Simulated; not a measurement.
# Sc2O4Cu2, PBE +U: a self-consistent calculation at fixed positions

Program: an electronic-structure code (development build), plane waves with its own PAW datasets. The cell matches entry 1531592 of the Crystallography Open Database, at 0.970 times its volume per atom.

## Input

Lengths are in Å, energies in eV and positions fractional. Keys for the starting density, mixing and convergence are left out.

```yaml
crystal:
  lattice:
    - [3.20358852, 0.0, 0.0]
    - [-1.60179426, 2.77438783, 0.0]
    - [0.0, 0.0, 11.25180662]
  atoms:
    - { symbol: Sc, position: [0.0, 0.0, 0.0] }
    - { symbol: Sc, position: [0.0, 0.0, 0.5] }
    - { symbol: O, position: [0.3333, 0.6667, 0.0894] }
    - { symbol: O, position: [0.6666, 0.3333, 0.5894] }
    - { symbol: O, position: [0.3333, 0.6667, 0.4106] }
    - { symbol: O, position: [0.6667, 0.3334, 0.9106] }
    - { symbol: Cu, position: [0.3333, 0.6667, 0.25] }
    - { symbol: Cu, position: [0.6666, 0.3333, 0.75] }
kpoints:
  mp_grid: { grid: [6, 6, 2], shift: [0.0, 0.0, 0.0] }
magnetization:
  spin_polarized: false
scf:
  occupations: { method: methfessel_paxton, width: 0.0483 }
hamiltonian:
  pseudopotentials: { kind: paw }
  xc: pbe
  hubbard:
    projectors: all-electron-ortho-atomic
    sites: [{ species: Cu, l: d, u_eff: 3.02 }]
basis:
  ecutwfc: 420
```

## Result

- Free energy: -19799.8189 eV per cell, -2474.9774 eV per atom (its zero depends on the PAW datasets)
- Energy extrapolated to zero smearing: -19799.8189 eV per cell
- Valence electrons: 84
- k-points at the start of the run: 40
- Spin: not polarised

Electrons near each atom are the smooth valence density's integral over a sphere (radii in Å: Sc 1.40, O 0.95, Cu 1.40). The spheres may overlap, only waves up to 11 Å⁻¹ are summed, and the values aren't ionic charges.

| Atom | Electrons |
|---|---|
| Sc 1 | 10.05 |
| Sc 2 | 10.05 |
| O 3 | 5.80 |
| O 4 | 5.80 |
| O 5 | 5.80 |
| O 6 | 5.80 |
| Cu 7 | 19.16 |
| Cu 8 | 19.16 |

Eigenvalues of the Hubbard occupation matrices (for one spin):

- Cu 7 3d: 0.87 0.99 0.99 1.00 1.00
- Cu 8 3d: 0.87 0.99 0.99 1.00 1.00

Long-wave Fourier components of the smooth valence density, as its integral over the cell times exp(-iG·r), in electrons:

| h k l | d, Å | Re | Im |
|---|---|---|---|
| 0 0 2 | 5.626 | -7.13 | 0.00 |
| 0 0 4 | 2.813 | 29.6 | 0.00 |
| 1 0 0 | 2.774 | -10.8 | -0.01 |
| 1 -1 0 | 2.774 | -10.8 | -0.01 |
| 0 1 0 | 2.774 | -10.8 | 0.00 |
| 1 0 1 | 2.694 | -31.6 | -0.01 |
| 1 0 -1 | 2.694 | 31.6 | 0.01 |
| 1 -1 1 | 2.694 | 31.6 | 0.01 |
| 1 -1 -1 | 2.694 | -31.6 | -0.01 |
| 0 1 1 | 2.694 | 31.6 | 0.00 |
| 0 1 -1 | 2.694 | -31.6 | 0.00 |
| 1 0 2 | 2.488 | 20.4 | 0.01 |
| 1 0 -2 | 2.488 | 20.4 | 0.00 |
| 1 -1 2 | 2.488 | 20.4 | 0.00 |

This state isn't known to be the ground state.
